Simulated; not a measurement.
# Cl6C2H2, PBE: a self-consistent calculation at fixed positions

Program: an electronic-structure code (development build), plane waves with its own PAW datasets. The cell is a known structure type with other elements put in, then strained and with its atoms displaced. It was generated, and needn't be a real material.

## Input

Lengths are in Å, energies in eV and positions fractional. Keys for the starting density, mixing and convergence are left out.

```yaml
crystal:
  lattice:
    - [5.884114, -0.084068, -0.055843]
    - [-3.014862, 5.181821, 0.034448]
    - [-0.063267, 0.008537, 6.781219]
  atoms:
    - { symbol: Cl, position: [0.696257, 0.635637, 0.002164] }
    - { symbol: Cl, position: [0.061593, 0.698531, 0.502153] }
    - { symbol: Cl, position: [0.363091, 0.055502, 0.002092] }
    - { symbol: Cl, position: [0.319079, 0.363598, 0.492076] }
    - { symbol: Cl, position: [0.938654, 0.30674, 0.001703] }
    - { symbol: Cl, position: [0.641421, 0.94115, 0.49184] }
    - { symbol: C, position: [0.674009, 0.335313, 0.082888] }
    - { symbol: C, position: [0.339149, 0.670332, 0.576582] }
    - { symbol: H, position: [0.663207, 0.330921, 0.227243] }
    - { symbol: H, position: [0.323926, 0.650645, 0.73277] }
kpoints:
  mp_grid: { grid: [4, 4, 3], shift: [0.0, 0.0, 0.0] }
magnetization:
  spin_polarized: false
scf:
  occupations: { method: fermi_dirac }
  lower_state_search: "off"
hamiltonian:
  pseudopotentials: { kind: paw }
  xc: pbe
basis:
  ecutwfc: 420
```

## Result

- Free energy: -7012.1596 eV per cell, -701.2160 eV per atom (its zero depends on the PAW datasets)
- Energy extrapolated to zero smearing: -7012.1596 eV per cell
- Valence electrons: 52
- k-points at the start of the run: 26
- Spin: not polarised

Electrons near each atom are the smooth valence density's integral over a sphere (radii in Å: Cl 1.28, C 1.06, H 0.66). The spheres may overlap, only waves up to 11 Å⁻¹ are summed, and the values aren't ionic charges.

| Atom | Electrons |
|---|---|
| Cl 1 | 6.29 |
| Cl 2 | 6.31 |
| Cl 3 | 6.30 |
| Cl 4 | 6.23 |
| Cl 5 | 6.35 |
| Cl 6 | 6.32 |
| C 7 | 4.32 |
| C 8 | 4.16 |
| H 9 | 1.03 |
| H 10 | 0.90 |

Long-wave Fourier components of the smooth valence density, as its integral over the cell times exp(-iG·r), in electrons:

| h k l | d, Å | Re | Im |
|---|---|---|---|
| 0 0 1 | 6.780 | -0.02 | -0.88 |
| 1 -1 0 | 5.168 | -4.52 | -0.50 |
| 0 1 0 | 5.138 | -4.60 | 0.14 |
| 1 0 0 | 5.043 | -4.90 | 0.36 |
| 1 -1 -1 | 4.146 | 2.67 | -9.35 |
| 0 1 1 | 4.099 | -3.84 | -9.61 |
| 0 1 -1 | 4.091 | 3.52 | -9.48 |
| 1 0 -1 | 4.076 | -3.11 | 9.17 |
| 1 -1 1 | 4.076 | -3.82 | -9.39 |
| 1 0 1 | 4.018 | 4.02 | 9.72 |
| 0 0 2 | 3.390 | 25.0 | -4.36 |
| 1 -2 0 | 2.997 | -3.63 | 0.09 |
| 2 -1 0 | 2.941 | -4.39 | -0.20 |
| 1 1 0 | 2.924 | -3.10 | -0.01 |

This state isn't known to be the ground state.
